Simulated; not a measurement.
# SnHf, r2SCAN: a self-consistent calculation at fixed positions

Program: an electronic-structure code (development build), plane waves with its own PAW datasets. The cell is a known structure type with other elements put in, then strained and with its atoms displaced. It was generated, and needn't be a real material.

## Input

Lengths are in Å, energies in eV and positions fractional. Keys for the starting density, mixing and convergence are left out.

```yaml
crystal:
  lattice:
    - [-0.019249, 2.790001, 2.827212]
    - [2.772311, 0.012257, 2.795707]
    - [2.819271, 2.805456, -0.034704]
  atoms:
    - { symbol: Sn, position: [0.972644, 0.991913, 0.025397] }
    - { symbol: Hf, position: [0.480157, 0.458527, 0.531013] }
kpoints:
  mp_grid: { grid: [6, 6, 6], shift: [0.5, 0.0, 0.5] }
magnetization:
  spin_polarized: false
scf:
  occupations: { method: fermi_dirac }
  lower_state_search: "off"
hamiltonian:
  pseudopotentials: { kind: paw }
  xc: r2scan
basis:
  ecutwfc: 500
```

## Result

- Free energy: -21771.8769 eV per cell, -10885.9385 eV per atom (its zero depends on the PAW datasets)
- Energy extrapolated to zero smearing: -21771.8703 eV per cell
- Valence electrons: 40
- k-points at the start of the run: 108
- Spin: not polarised

Electrons near each atom are the smooth valence density's integral over a sphere (radii in Å: Sn 1.40, Hf 1.40). The spheres may overlap, only waves up to 11 Å⁻¹ are summed, and the values aren't ionic charges.

| Atom | Electrons |
|---|---|
| Sn 1 | 12.74 |
| Hf 2 | 24.01 |

Long-wave Fourier components of the smooth valence density, as the integral over the cell of the density times exp(-iG·r), in electrons:

| h k l | d, Å | Re | Im |
|---|---|---|---|
| 0 0 1 | 3.280 | -9.25 | 2.15 |
| 1 0 0 | 3.256 | -9.44 | -0.76 |
| 1 1 1 | 3.227 | -9.11 | -2.89 |
| 0 1 0 | 3.208 | -8.80 | -4.23 |
| 1 1 0 | 2.828 | 23.0 | 7.97 |
| 0 1 1 | 2.805 | 24.1 | 0.25 |
| 1 0 1 | 2.792 | 24.1 | -1.06 |
| 1 0 -1 | 2.015 | 16.6 | 5.55 |
| 1 1 2 | 1.988 | 17.2 | -0.55 |
| 0 1 -1 | 1.988 | 15.9 | 6.38 |
| 2 1 1 | 1.986 | 16.4 | 4.93 |
| 1 -1 0 | 1.969 | 16.8 | -1.00 |
| 1 2 1 | 1.968 | 15.8 | 5.77 |
| 1 1 -1 | 1.715 | -4.53 | -3.92 |

This state isn't known to be the ground state.
